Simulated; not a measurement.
# Cu2Ga2N8, revPBE: a self-consistent calculation at fixed positions

Program: an electronic-structure code (development build), plane waves with its own PAW datasets. The cell is a known structure type with other elements put in, then strained and with its atoms displaced. It was generated, and needn't be a real material.

## Input

Lengths are in Å, energies in eV and positions fractional. Keys for the starting density, mixing and convergence are left out.

```yaml
crystal:
  lattice:
    - [4.018472, -0.08674, 0.097989]
    - [-0.08674, 4.116623, -0.076599]
    - [0.184695, -0.144379, 8.220646]
  atoms:
    - { symbol: Cu, position: [0.011366, 0.018682, 0.506618] }
    - { symbol: Cu, position: [0.990835, 0.991661, 0.008302] }
    - { symbol: Ga, position: [0.979334, 0.542045, 0.269491] }
    - { symbol: Ga, position: [0.476332, 0.997023, 0.7421] }
    - { symbol: "N", position: [0.241356, 0.278715, 0.349674] }
    - { symbol: "N", position: [0.233001, 0.789288, 0.612714] }
    - { symbol: "N", position: [0.779364, 0.740975, 0.388608] }
    - { symbol: "N", position: [0.708058, 0.20901, 0.626817] }
    - { symbol: "N", position: [0.245351, 0.751754, 0.12264] }
    - { symbol: "N", position: [0.285711, 0.187624, 0.864125] }
    - { symbol: "N", position: [0.773037, 0.29251, 0.129661] }
    - { symbol: "N", position: [0.731249, 0.749251, 0.863415] }
kpoints:
  mp_grid: { grid: [5, 5, 3], shift: [0.5, 0.5, 0.0] }
magnetization:
  spin_polarized: false
scf:
  occupations: { method: fermi_dirac }
  lower_state_search: "off"
hamiltonian:
  pseudopotentials: { kind: paw }
  xc: revpbe
basis:
  ecutwfc: 420
```

## Result

- Free energy: -23876.2763 eV per cell, -1989.6897 eV per atom (its zero depends on the PAW datasets)
- Energy extrapolated to zero smearing: -23876.0940 eV per cell
- Valence electrons: 104
- k-points at the start of the run: 38
- Spin: not polarised

Electrons near each atom are the smooth valence density's integral over a sphere (radii in Å: Cu 1.40, Ga 1.40, N 1.02). The spheres may overlap, only waves up to 11 Å⁻¹ are summed, and the values aren't ionic charges.

| Atom | Electrons |
|---|---|
| Cu 1 | 20.72 |
| Cu 2 | 20.01 |
| Ga 3 | 15.29 |
| Ga 4 | 15.95 |
| N 5 | 4.68 |
| N 6 | 5.02 |
| N 7 | 5.17 |
| N 8 | 5.04 |
| N 9 | 4.68 |
| N 10 | 5.14 |
| N 11 | 4.73 |
| N 12 | 4.58 |

Long-wave Fourier components of the smooth valence density, as its integral over the cell times exp(-iG·r), in electrons:

| h k l | d, Å | Re | Im |
|---|---|---|---|
| 0 0 1 | 8.210 | -2.55 | -0.12 |
| 0 1 0 | 4.112 | 33.9 | 2.33 |
| 0 0 2 | 4.105 | 10.4 | -1.74 |
| 1 0 0 | 4.013 | 31.5 | -0.53 |
| 0 1 -1 | 3.729 | -1.76 | -21.4 |
| 1 0 1 | 3.672 | 0.73 | -20.8 |
| 0 1 1 | 3.627 | 2.22 | 24.4 |
| 1 0 -1 | 3.542 | -3.39 | 23.1 |
| 0 1 -2 | 2.957 | 28.8 | 5.00 |
| 1 0 2 | 2.937 | 28.0 | 0.65 |
| 1 -1 0 | 2.933 | 10.7 | -7.15 |
| 0 1 2 | 2.856 | 26.4 | -6.83 |
| 1 -1 1 | 2.814 | 0.49 | -1.15 |
| 1 1 0 | 2.814 | 9.59 | -1.52 |

This state isn't known to be the ground state.
